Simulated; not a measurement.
# CuMn2P2Ga8, a composed functional: a self-consistent calculation at fixed positions

Program: an electronic-structure code (development build), plane waves with its own PAW datasets. The cell is a known structure type with other elements put in, at an estimated volume. It was generated, and needn't be a real material.

## Input

Lengths are in Å, energies in eV and positions fractional. Keys for the starting density, mixing and convergence are left out.

```yaml
crystal:
  lattice:
    - [5.61495, 0.0, 0.0]
    - [2.245631, 5.869652, 0.0]
    - [0.4577, 2.264839, 7.31384]
  atoms:
    - { symbol: Cu, position: [0.5, 0.0, 0.5] }
    - { symbol: Mn, position: [0.21184, 0.73817, 0.19171] }
    - { symbol: Mn, position: [0.78816, 0.26183, 0.80829] }
    - { symbol: P, position: [0.8665, 0.3392, 0.28146] }
    - { symbol: P, position: [0.1335, 0.6608, 0.71854] }
    - { symbol: Ga, position: [0.1796, 0.3337, 0.3316] }
    - { symbol: Ga, position: [0.8204, 0.6663, 0.6684] }
    - { symbol: Ga, position: [0.7335, 0.2257, 0.493] }
    - { symbol: Ga, position: [0.2665, 0.7743, 0.507] }
    - { symbol: Ga, position: [0.8902, 0.1502, 0.141] }
    - { symbol: Ga, position: [0.1098, 0.8498, 0.859] }
    - { symbol: Ga, position: [0.6756, 0.6372, 0.1722] }
    - { symbol: Ga, position: [0.3244, 0.3628, 0.8278] }
kpoints:
  mp_grid: { grid: [4, 3, 3], shift: [0.0, 0.5, 0.5] }
magnetization:
  spin_polarized: false
scf:
  occupations: { method: fermi_dirac }
  lower_state_search: "off"
hamiltonian:
  pseudopotentials: { kind: paw }
  xc:
    exchange: { pbe: { weight: 1.0, kappa: 0.835, mu: 0.1244 } }
    correlation: pbe
basis:
  ecutwfc: 420
```

## Result

- Free energy: -45663.0531 eV per cell, -3512.5425 eV per atom (its zero depends on the PAW datasets)
- Energy extrapolated to zero smearing: -45662.8470 eV per cell
- Valence electrons: 163
- k-points at the start of the run: 19
- Spin: not polarised

Electrons near each atom are the smooth valence density's integral over a sphere (radii in Å: Cu 1.40, Mn 1.40, P 1.39, Ga 1.40). The spheres may overlap, only waves up to 11 Å⁻¹ are summed, and the values aren't ionic charges.

| Atom | Electrons |
|---|---|
| Cu 1 | 18.86 |
| Mn 2 | 14.44 |
| Mn 3 | 14.44 |
| P 4 | 7.90 |
| P 5 | 7.90 |
| Ga 6 | 12.74 |
| Ga 7 | 12.74 |
| Ga 8 | 12.79 |
| Ga 9 | 12.79 |
| Ga 10 | 12.73 |
| Ga 11 | 12.73 |
| Ga 12 | 12.64 |
| Ga 13 | 12.64 |

Long-wave Fourier components of the smooth valence density, as its integral over the cell times exp(-iG·r), in electrons:

| h k l | d, Å | Re | Im |
|---|---|---|---|
| 0 0 1 | 7.314 | -19.0 | 0.00 |
| 0 1 0 | 5.607 | 2.02 | 0.00 |
| 0 1 1 | 5.265 | -12.1 | 0.00 |
| 1 0 0 | 5.237 | 8.29 | 0.00 |
| 1 1 0 | 4.767 | 21.5 | 0.00 |
| 1 1 1 | 4.428 | 5.19 | 0.00 |
| 1 0 -1 | 4.367 | 28.0 | 0.00 |
| 1 0 1 | 4.157 | 14.6 | 0.00 |
| 0 1 -1 | 3.925 | -14.9 | 0.00 |
| 1 1 -1 | 3.666 | 39.2 | 0.00 |
| 0 0 2 | 3.657 | -11.9 | 0.00 |
| 0 1 2 | 3.587 | 62.5 | 0.00 |
| 1 -1 0 | 3.287 | -32.3 | 0.00 |
| 1 -1 -1 | 3.260 | 7.98 | 0.00 |

This state isn't known to be the ground state.
